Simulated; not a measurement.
# Mn4Se4, r2SCAN: a self-consistent calculation at fixed positions

Program: an electronic-structure code (development build), plane waves with its own PAW datasets. The cell is strained, with displaced atoms. It was generated, and needn't be a real material.

## Input

Lengths are in Å, energies in eV and positions fractional. Keys for the starting density, mixing and convergence are left out.

```yaml
crystal:
  lattice:
    - [-5.415173, 2.651828, 2.75694]
    - [2.704798, -2.734457, 5.590931]
    - [2.749064, 2.74943, -0.014646]
  atoms:
    - { symbol: Mn, position: [0.004056, 0.003522, 0.019377] }
    - { symbol: Mn, position: [0.995471, 0.488129, 0.491392] }
    - { symbol: Mn, position: [0.508875, 0.737517, 0.259781] }
    - { symbol: Mn, position: [0.497341, 0.249445, 0.754922] }
    - { symbol: Se, position: [0.269551, 0.383488, 0.139753] }
    - { symbol: Se, position: [0.24829, 0.880386, 0.654509] }
    - { symbol: Se, position: [0.734709, 0.134021, 0.354414] }
    - { symbol: Se, position: [0.764201, 0.630042, 0.856783] }
kpoints:
  mp_grid: { grid: [3, 3, 5], shift: [0.5, 0.5, 0.0] }
magnetization:
  spin_polarized: false
scf:
  occupations: { method: fermi_dirac }
  lower_state_search: "off"
hamiltonian:
  pseudopotentials: { kind: paw }
  xc: r2scan
basis:
  ecutwfc: 500
```

## Result

- Free energy: -37521.1285 eV per cell, -4690.1411 eV per atom (its zero depends on the PAW datasets)
- Energy extrapolated to zero smearing: -37520.7024 eV per cell
- Valence electrons: 124
- k-points at the start of the run: 23
- Spin: not polarised

Electrons near each atom are the smooth valence density's integral over a sphere (radii in Å: Mn 1.40, Se 1.40). The spheres may overlap, only waves up to 11 Å⁻¹ are summed, and the values aren't ionic charges.

| Atom | Electrons |
|---|---|
| Mn 1 | 13.92 |
| Mn 2 | 13.95 |
| Mn 3 | 13.95 |
| Mn 4 | 14.04 |
| Se 5 | 15.06 |
| Se 6 | 15.01 |
| Se 7 | 15.04 |
| Se 8 | 15.04 |

Long-wave Fourier components of the smooth valence density, as its integral over the cell times exp(-iG·r), in electrons:

| h k l | d, Å | Re | Im |
|---|---|---|---|
| 0 1 0 | 6.706 | -1.45 | -1.40 |
| 1 0 0 | 6.258 | -1.71 | 0.55 |
| 1 -1 0 | 4.970 | 1.04 | -2.85 |
| 1 1 0 | 4.262 | 0.22 | 0.97 |
| 1 0 -1 | 3.717 | -1.05 | -2.38 |
| 0 0 1 | 3.709 | 0.63 | -1.44 |
| 0 2 0 | 3.353 | -0.04 | -0.65 |
| 0 1 -1 | 3.319 | 6.11 | -0.78 |
| 1 -1 -1 | 3.306 | -4.75 | 0.38 |
| 1 1 -1 | 3.199 | -1.88 | 5.68 |
| 0 1 1 | 3.176 | -2.04 | 2.11 |
| 1 -2 0 | 3.164 | -2.31 | -6.12 |
| 2 0 0 | 3.129 | -1.59 | 1.60 |
| 2 -1 0 | 3.018 | -1.16 | -4.65 |

This state isn't known to be the ground state.
